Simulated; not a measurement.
# YNi2Si2, HSE06: a self-consistent calculation at fixed positions

Program: an electronic-structure code (development build), plane waves with its own PAW datasets. The cell is a known structure type with other elements put in, then strained and with its atoms displaced. It was generated, and needn't be a real material.

## Input

Lengths are in Å, energies in eV and positions fractional. Keys for the starting density, mixing and convergence are left out.

```yaml
crystal:
  lattice:
    - [-0.068564, 4.204844, -0.152214]
    - [4.012061, -0.068564, -0.082715]
    - [2.068664, 2.246487, -4.73448]
  atoms:
    - { symbol: "Y", position: [0.987473, 0.002722, 0.034177] }
    - { symbol: Ni, position: [0.783688, 0.221524, 0.468495], spin: 2.0 }
    - { symbol: Ni, position: [0.265334, 0.718931, 0.535617], spin: 2.0 }
    - { symbol: Si, position: [0.336217, 0.357976, 0.301053] }
    - { symbol: Si, position: [0.661389, 0.683938, 0.675115] }
kpoints:
  mp_grid: { grid: [3, 3, 2], shift: [0, 0, 0] }
magnetization:
  spin_polarized: true
scf:
  occupations: { method: fermi_dirac }
hamiltonian:
  pseudopotentials: { kind: paw }
  xc: hse06
basis:
  ecutwfc: 420
```

## Result

The hybrid ran on the mesh above. Its free energy and density were then corrected to a 5×5×4 mesh, by adding the change that a PBE run showed between the two meshes.

- Free energy: -16801.7316 eV per cell, -3360.3463 eV per atom (its zero depends on the PAW datasets)
- Valence electrons: 55
- k-points at the start of the run: 10
- Spin: collinear, with every site's spin moment under 0.01 μB

Electrons near each atom are the smooth valence density's integral over a sphere (radii in Å: Y 1.40, Ni 1.38, Si 1.40). The spheres may overlap, only waves up to 11 Å⁻¹ are summed, and the values aren't ionic charges.

| Atom | Electrons |
|---|---|
| Y 1 | 8.81 |
| Ni 2 | 18.43 |
| Ni 3 | 18.25 |
| Si 4 | 3.77 |
| Si 5 | 4.13 |

Long-wave Fourier components of the smooth valence density, as its integral over the cell times exp(-iG·r), in electrons:

| h k l | d, Å | Re | Im |
|---|---|---|---|
| 0 0 1 | 4.604 | -25.5 | -1.37 |
| 1 0 1 | 3.931 | 9.11 | -1.90 |
| 0 1 1 | 3.735 | -1.74 | -2.45 |
| 1 0 0 | 3.712 | 6.35 | 0.24 |
| 0 1 0 | 3.618 | 4.38 | 0.08 |
| 1 -1 0 | 2.951 | -18.5 | 10.0 |
| 1 1 1 | 2.847 | -19.8 | -1.38 |
| 1 0 2 | 2.572 | -3.65 | 0.38 |
| 1 1 2 | 2.516 | 26.8 | -1.31 |
| 1 -1 1 | 2.509 | 26.6 | -9.21 |
| 0 1 2 | 2.490 | 14.5 | -0.12 |
| 1 -1 -1 | 2.461 | 25.8 | -6.55 |
| 1 0 -1 | 2.392 | -1.85 | 1.96 |
| 0 1 -1 | 2.387 | 9.58 | 1.60 |

This state isn't known to be the ground state.
